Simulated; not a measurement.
# Hg8F8, PBE: a self-consistent calculation at fixed positions

Program: an electronic-structure code (development build), plane waves with its own PAW datasets. The cell is a slab in vacuum. It was generated, and needn't be a real material.

## Input

Lengths are in Å, energies in eV and positions fractional. Keys for the starting density, mixing and convergence are left out.

```yaml
crystal:
  lattice:
    - [5.519705, 0.0, 0.0]
    - [0.037714, -9.960072, 0.0]
    - [0.0, 0.0, 21.308465]
  atoms:
    - { symbol: Hg, position: [0.904134, 0.954, 0.117721] }
    - { symbol: Hg, position: [0.093274, 0.474449, 0.020539] }
    - { symbol: Hg, position: [0.577905, 0.035532, 0.241198] }
    - { symbol: Hg, position: [0.419003, 0.515428, 0.163108] }
    - { symbol: Hg, position: [0.619962, 0.63838, 0.043832] }
    - { symbol: Hg, position: [0.292329, 0.200488, 0.106876] }
    - { symbol: Hg, position: [0.820894, 0.343235, 0.179376] }
    - { symbol: Hg, position: [0.190869, 0.839399, 0.221937] }
    - { symbol: F, position: [0.145571, 0.731998, 0.080208] }
    - { symbol: F, position: [0.819181, 0.222906, 0.059043] }
    - { symbol: F, position: [0.377645, 0.247706, 0.214531] }
    - { symbol: F, position: [0.657129, 0.783985, 0.177649] }
    - { symbol: F, position: [0.431812, 0.869206, 0.12203] }
    - { symbol: F, position: [0.607511, 0.341533, 0.014524] }
    - { symbol: F, position: [0.053452, 0.134247, 0.256136] }
    - { symbol: F, position: [0.873311, 0.643184, 0.151486] }
kpoints:
  mp_grid: { grid: [3, 2, 1], shift: [0.0, 0.0, 0.0] }
magnetization:
  spin_polarized: false
scf:
  occupations: { method: fermi_dirac }
  lower_state_search: "off"
hamiltonian:
  pseudopotentials: { kind: paw }
  xc: pbe
basis:
  ecutwfc: 420
```

## Result

- Free energy: -116957.5643 eV per cell, -7309.8478 eV per atom (its zero depends on the PAW datasets)
- Energy extrapolated to zero smearing: -116957.3556 eV per cell
- Valence electrons: 216
- k-points at the start of the run: 4
- Spin: not polarised

Electrons near each atom are the smooth valence density's integral over a sphere (radii in Å: Hg 1.40, F 0.96). The spheres may overlap, only waves up to 11 Å⁻¹ are summed, and the values aren't ionic charges.

| Atom | Electrons |
|---|---|
| Hg 1 | 18.30 |
| Hg 2 | 18.33 |
| Hg 3 | 18.31 |
| Hg 4 | 18.38 |
| Hg 5 | 18.32 |
| Hg 6 | 18.29 |
| Hg 7 | 18.34 |
| Hg 8 | 18.36 |
| F 9 | 6.53 |
| F 10 | 6.49 |
| F 11 | 6.57 |
| F 12 | 6.52 |
| F 13 | 6.54 |
| F 14 | 6.49 |
| F 15 | 6.52 |
| F 16 | 6.52 |

Long-wave Fourier components of the smooth valence density, as its integral over the cell times exp(-iG·r), in electrons:

| h k l | d, Å | Re | Im |
|---|---|---|---|
| 0 0 1 | 21.308 | 125 | -145 |
| 0 0 2 | 10.654 | -20.7 | -126 |
| 0 1 0 | 9.960 | -4.54 | -4.07 |
| 0 1 1 | 9.023 | -28.3 | -18.4 |
| 0 1 -1 | 9.023 | -22.9 | 18.1 |
| 0 1 2 | 7.276 | -41.2 | 8.25 |
| 0 1 -2 | 7.276 | -46.2 | -3.11 |
| 0 0 3 | 7.103 | -48.5 | -22.5 |
| 0 1 3 | 5.783 | -13.9 | 20.6 |
| 0 1 -3 | 5.783 | -25.3 | -26.4 |
| 1 0 0 | 5.520 | -6.74 | 0.10 |
| 1 0 1 | 5.343 | -1.36 | 12.5 |
| 1 0 -1 | 5.343 | 3.56 | -5.79 |
| 0 0 4 | 5.327 | 8.06 | 10.3 |

This state isn't known to be the ground state.
